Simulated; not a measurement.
# As4Nd2Ni4, r2SCAN: a self-consistent calculation at fixed positions

Program: an electronic-structure code (development build), plane waves with its own PAW datasets. The cell is strained, with displaced atoms. It was generated, and needn't be a real material.

## Input

Lengths are in Å, energies in eV and positions fractional. Keys for the starting density, mixing and convergence are left out.

```yaml
crystal:
  lattice:
    - [4.100461, 0.029482, -0.054572]
    - [0.029482, 4.288014, 0.03296]
    - [-0.132957, 0.080302, 10.065742]
  atoms:
    - { symbol: As, position: [0.738649, 0.215984, 0.512032] }
    - { symbol: As, position: [0.274459, 0.693864, 0.503105] }
    - { symbol: As, position: [0.267741, 0.220893, 0.857147] }
    - { symbol: As, position: [0.72641, 0.763911, 0.119798] }
    - { symbol: Nd, position: [0.275231, 0.283522, 0.235152] }
    - { symbol: Nd, position: [0.771521, 0.768509, 0.764466] }
    - { symbol: Ni, position: [0.75145, 0.217264, 0.027061] }
    - { symbol: Ni, position: [0.281279, 0.763086, 0.01842] }
    - { symbol: Ni, position: [0.247314, 0.251334, 0.637802] }
    - { symbol: Ni, position: [0.729877, 0.768585, 0.383976] }
kpoints:
  mp_grid: { grid: [5, 4, 2], shift: [0.5, 0.5, 0.5] }
magnetization:
  spin_polarized: false
scf:
  occupations: { method: fermi_dirac, width: 0.0771 }
  lower_state_search: standard
hamiltonian:
  pseudopotentials: { kind: paw }
  xc: r2scan
basis:
  ecutwfc: 500
```

## Result

- Free energy: -57530.9869 eV per cell, -5753.0987 eV per atom (its zero depends on the PAW datasets)
- Energy extrapolated to zero smearing: -57530.7039 eV per cell
- Valence electrons: 160
- k-points at the start of the run: 20
- Spin: not polarised

Electrons near each atom are the smooth valence density's integral over a sphere (radii in Å: As 1.40, Nd 1.40, Ni 1.38). The spheres may overlap, only waves up to 11 Å⁻¹ are summed, and the values aren't ionic charges.

| Atom | Electrons |
|---|---|
| As 1 | 14.23 |
| As 2 | 14.25 |
| As 3 | 14.32 |
| As 4 | 14.74 |
| Nd 5 | 11.51 |
| Nd 6 | 11.52 |
| Ni 7 | 17.85 |
| Ni 8 | 17.95 |
| Ni 9 | 18.05 |
| Ni 10 | 17.83 |

Long-wave Fourier components of the smooth valence density, as its integral over the cell times exp(-iG·r), in electrons:

| h k l | d, Å | Re | Im |
|---|---|---|---|
| 0 0 1 | 10.062 | 3.40 | -0.54 |
| 0 0 2 | 5.031 | 33.3 | -11.8 |
| 0 1 0 | 4.287 | 6.98 | -0.02 |
| 1 0 0 | 4.099 | -10.5 | 0.23 |
| 0 1 1 | 3.967 | 28.2 | 2.68 |
| 0 1 -1 | 3.922 | -14.9 | -1.30 |
| 1 0 -1 | 3.832 | -22.9 | -4.51 |
| 1 0 1 | 3.761 | 20.8 | 4.13 |
| 0 0 3 | 3.354 | 4.63 | -16.9 |
| 0 1 2 | 3.289 | -9.56 | 8.92 |
| 0 1 -2 | 3.238 | 15.4 | 5.40 |
| 1 0 -2 | 3.220 | 2.32 | 7.09 |
| 1 0 2 | 3.137 | -11.9 | 6.09 |
| 1 1 0 | 2.984 | -13.6 | 6.13 |

This state isn't known to be the ground state.
